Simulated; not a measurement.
# Pt3In3Gd3, PBE: a self-consistent calculation at fixed positions

Program: an electronic-structure code (development build), plane waves with its own PAW datasets. The cell matches entry 1523607 of the Crystallography Open Database, at 0.984 times its volume per atom.

## Input

Lengths are in Å, energies in eV and positions fractional. Keys for the starting density, mixing and convergence are left out.

```yaml
crystal:
  lattice:
    - [3.765544, 6.522113, 0.0]
    - [-3.765544, 6.522113, 0.0]
    - [0.0, 0.0, 3.895322]
  atoms:
    - { symbol: Pt, position: [0.0, 0.0, 0.5] }
    - { symbol: In, position: [0.245, 0.755, 0.0] }
    - { symbol: In, position: [0.755, 0.0, 0.0] }
    - { symbol: In, position: [0.0, 0.245, 0.0] }
    - { symbol: Gd, position: [0.585, 0.415, 0.5] }
    - { symbol: Gd, position: [0.415, 0.0, 0.5] }
    - { symbol: Gd, position: [0.0, 0.585, 0.5] }
    - { symbol: Pt, position: [0.3333, 0.3334, 0.0] }
    - { symbol: Pt, position: [0.6667, 0.6666, 0.0] }
kpoints:
  mp_grid: { grid: [3, 3, 5], shift: [0.0, 0.0, 0.5] }
magnetization:
  spin_polarized: false
scf:
  occupations: { method: fermi_dirac }
  lower_state_search: "off"
hamiltonian:
  pseudopotentials: { kind: paw }
  xc: pbe
basis:
  ecutwfc: 420
```

## Result

- Free energy: -82346.6104 eV per cell, -9149.6234 eV per atom (its zero depends on the PAW datasets)
- Energy extrapolated to zero smearing: -82345.3621 eV per cell
- Valence electrons: 147
- k-points at the start of the run: 12
- Spin: not polarised

Electrons near each atom are the smooth valence density's integral over a sphere (radii in Å: Pt 1.40, In 1.40, Gd 1.40). The spheres may overlap, only waves up to 11 Å⁻¹ are summed, and the values aren't ionic charges.

| Atom | Electrons |
|---|---|
| Pt 1 | 17.20 |
| In 2 | 11.66 |
| In 3 | 11.66 |
| In 4 | 11.66 |
| Gd 5 | 15.91 |
| Gd 6 | 15.91 |
| Gd 7 | 15.91 |
| Pt 8 | 17.04 |
| Pt 9 | 17.04 |

Long-wave Fourier components of the smooth valence density, as its integral over the cell times exp(-iG·r), in electrons:

| h k l | d, Å | Re | Im |
|---|---|---|---|
| 0 1 0 | 6.522 | 0.72 | 0.00 |
| 1 0 0 | 6.522 | 0.74 | 0.00 |
| 1 1 0 | 6.522 | 0.74 | 0.00 |
| 0 0 1 | 3.895 | 2.74 | 0.00 |
| 1 -1 0 | 3.765 | 15.1 | -6.18 |
| 1 2 0 | 3.765 | 15.1 | -6.18 |
| 2 1 0 | 3.765 | 15.1 | 6.18 |
| 0 1 1 | 3.344 | -6.91 | 0.00 |
| 0 1 -1 | 3.344 | -6.91 | 0.00 |
| 1 0 1 | 3.344 | -6.90 | 0.00 |
| 1 0 -1 | 3.344 | -6.90 | 0.00 |
| 1 1 1 | 3.344 | -6.90 | 0.00 |
| 1 1 -1 | 3.344 | -6.90 | 0.00 |
| 0 2 0 | 3.261 | 14.1 | 0.00 |

This state isn't known to be the ground state.
